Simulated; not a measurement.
# Ge2Fe2Dy, r2SCAN: a self-consistent calculation at fixed positions

Program: an electronic-structure code (development build), plane waves with its own PAW datasets. The cell matches entry 1525172 of the Crystallography Open Database, at 0.983 times its volume per atom.

## Input

Lengths are in Å, energies in eV and positions fractional. Keys for the starting density, mixing and convergence are left out.

```yaml
crystal:
  lattice:
    - [-1.9670049, 1.9670049, 5.19414563]
    - [1.9670049, -1.9670049, 5.19414563]
    - [1.9670049, 1.9670049, -5.19414563]
  atoms:
    - { symbol: Ge, position: [0.38, 0.38, 0.0] }
    - { symbol: Ge, position: [0.62, 0.62, 0.0] }
    - { symbol: Fe, position: [0.75, 0.25, 0.5] }
    - { symbol: Fe, position: [0.25, 0.75, 0.5] }
    - { symbol: Dy, position: [0.0, 0.0, 0.0] }
kpoints:
  mp_grid: { grid: [5, 5, 6], shift: [0.0, 0.0, 0.0] }
magnetization:
  spin_polarized: true
scf:
  occupations: { method: fermi_dirac }
hamiltonian:
  pseudopotentials: { kind: paw }
  xc: r2scan
basis:
  ecutwfc: 500
```

## Result

- Free energy: -28197.9360 eV per cell, -5639.5872 eV per atom (its zero depends on the PAW datasets)
- Energy extrapolated to zero smearing: -28197.8774 eV per cell
- Valence electrons: 80
- k-points at the start of the run: 76 (the crystal's symmetry wasn't imposed)
- Spin: collinear
- Total spin moment of the cell: about 9.8 μB

Electrons near each atom are the smooth valence density's integral over a sphere (radii in Å: Ge 1.40, Fe 1.40, Dy 1.40). The spheres may overlap, only waves up to 11 Å⁻¹ are summed, and the values aren't ionic charges. The spin moments are the program's own, from other spheres that don't overlap.

| Atom | Electrons | Spin moment, μB |
|---|---|---|
| Ge 1 | 13.49 | -0.07 |
| Ge 2 | 13.49 | -0.07 |
| Fe 3 | 15.79 | 2.59 |
| Fe 4 | 15.79 | 2.59 |
| Dy 5 | 17.79 | 4.84 |

Long-wave Fourier components of the smooth valence density, as its integral over the cell times exp(-iG·r), in electrons:

| h k l | d, Å | Re | Im |
|---|---|---|---|
| 1 1 -1 | 5.194 | -10.1 | 0.00 |
| 0 1 0 | 3.679 | -1.43 | 0.00 |
| 0 1 -1 | 3.679 | -1.43 | 0.00 |
| 1 0 0 | 3.679 | -1.43 | 0.00 |
| 1 0 -1 | 3.679 | -1.43 | 0.00 |
| 0 0 1 | 2.782 | 8.54 | 0.00 |
| 1 -1 0 | 2.782 | 8.54 | 0.00 |
| 1 2 -2 | 2.599 | 22.5 | 0.00 |
| 1 2 -1 | 2.599 | 22.5 | 0.00 |
| 2 1 -2 | 2.599 | 22.5 | 0.00 |
| 2 1 -1 | 2.599 | 22.5 | 0.00 |
| 2 2 -2 | 2.597 | 14.2 | 0.00 |
| 0 2 -1 | 2.452 | 31.7 | 0.00 |
| 1 1 0 | 2.452 | 31.7 | 0.00 |

This state isn't known to be the ground state. An open f shell has many self-consistent states, and a run often ends in a higher one.
